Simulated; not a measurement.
# Mn4O8H7, r2SCAN: a self-consistent calculation at fixed positions

Program: an electronic-structure code (development build), plane waves with its own PAW datasets. The cell is a crystal's, with a point defect. It was generated, and needn't be a real material.

## Input

Lengths are in Å, energies in eV and positions fractional. Keys for the starting density, mixing and convergence are left out.

```yaml
crystal:
  lattice:
    - [1.694912, 2.890522, -4.606507]
    - [-3.372123, 5.76665, -0.002622]
    - [1.65757, 2.864789, 4.576795]
  atoms:
    - { symbol: Mn, position: [0.003429, 0.997824, 0.001009] }
    - { symbol: Mn, position: [0.011128, 0.492339, 0.007076] }
    - { symbol: Mn, position: [0.50026, 0.006299, 0.50177] }
    - { symbol: Mn, position: [0.503682, 0.49502, 0.509499] }
    - { symbol: O, position: [0.056755, 0.164516, 0.277787] }
    - { symbol: O, position: [0.04758, 0.671749, 0.27461] }
    - { symbol: O, position: [0.553448, 0.171688, 0.775095] }
    - { symbol: O, position: [0.559298, 0.661472, 0.786698] }
    - { symbol: O, position: [0.449386, 0.333338, 0.218497] }
    - { symbol: O, position: [0.44541, 0.827104, 0.217982] }
    - { symbol: O, position: [0.952763, 0.327494, 0.721805] }
    - { symbol: O, position: [0.944317, 0.836635, 0.711167] }
    - { symbol: H, position: [0.450812, 0.665461, 0.893249] }
    - { symbol: H, position: [0.942072, 0.165765, 0.389059] }
    - { symbol: H, position: [0.946461, 0.668337, 0.38448] }
    - { symbol: H, position: [0.061099, 0.332297, 0.605959] }
    - { symbol: H, position: [0.058751, 0.83128, 0.614145] }
    - { symbol: H, position: [0.563204, 0.332759, 0.113213] }
    - { symbol: H, position: [0.554242, 0.831397, 0.104852] }
kpoints:
  mp_grid: { grid: [4, 3, 4], shift: [0.0, 0.0, 0.0] }
magnetization:
  spin_polarized: false
scf:
  occupations: { method: fermi_dirac }
  lower_state_search: "off"
hamiltonian:
  pseudopotentials: { kind: paw }
  xc: r2scan
basis:
  ecutwfc: 500
```

## Result

- Free energy: -20268.9081 eV per cell, -1066.7846 eV per atom (its zero depends on the PAW datasets)
- Energy extrapolated to zero smearing: -20268.4449 eV per cell
- Valence electrons: 115
- k-points at the start of the run: 26
- Spin: not polarised

Electrons near each atom are the smooth valence density's integral over a sphere (radii in Å: Mn 1.40, O 0.95, H 0.66). The spheres may overlap, only waves up to 11 Å⁻¹ are summed, and the values aren't ionic charges.

| Atom | Electrons |
|---|---|
| Mn 1 | 14.16 |
| Mn 2 | 14.15 |
| Mn 3 | 14.12 |
| Mn 4 | 14.16 |
| O 5 | 5.77 |
| O 6 | 5.83 |
| O 7 | 5.52 |
| O 8 | 5.81 |
| O 9 | 5.80 |
| O 10 | 5.78 |
| O 11 | 5.77 |
| O 12 | 5.82 |
| H 13 | 1.00 |
| H 14 | 0.88 |
| H 15 | 1.05 |
| H 16 | 0.90 |
| H 17 | 1.04 |
| H 18 | 0.95 |
| H 19 | 0.92 |

Long-wave Fourier components of the smooth valence density, as its integral over the cell times exp(-iG·r), in electrons:

| h k l | d, Å | Re | Im |
|---|---|---|---|
| 0 1 0 | 5.816 | -0.35 | -0.91 |
| 1 0 0 | 4.925 | 0.66 | -0.38 |
| 1 1 0 | 4.893 | 0.98 | 0.37 |
| 0 0 1 | 4.882 | -0.24 | -0.23 |
| 0 1 1 | 4.868 | -0.50 | 0.76 |
| 1 0 -1 | 4.591 | 51.2 | -0.18 |
| 1 -1 -1 | 3.611 | 0.68 | 1.42 |
| 1 1 -1 | 3.597 | 0.22 | -2.44 |
| 1 1 1 | 3.330 | 0.50 | -0.21 |
| 1 -1 0 | 3.166 | 1.13 | 0.06 |
| 0 1 -1 | 3.149 | -1.03 | 1.14 |
| 1 2 0 | 3.140 | 0.20 | 0.48 |
| 0 2 1 | 3.138 | -0.19 | 2.17 |
| 0 2 0 | 2.908 | 20.7 | 1.28 |

This state isn't known to be the ground state.
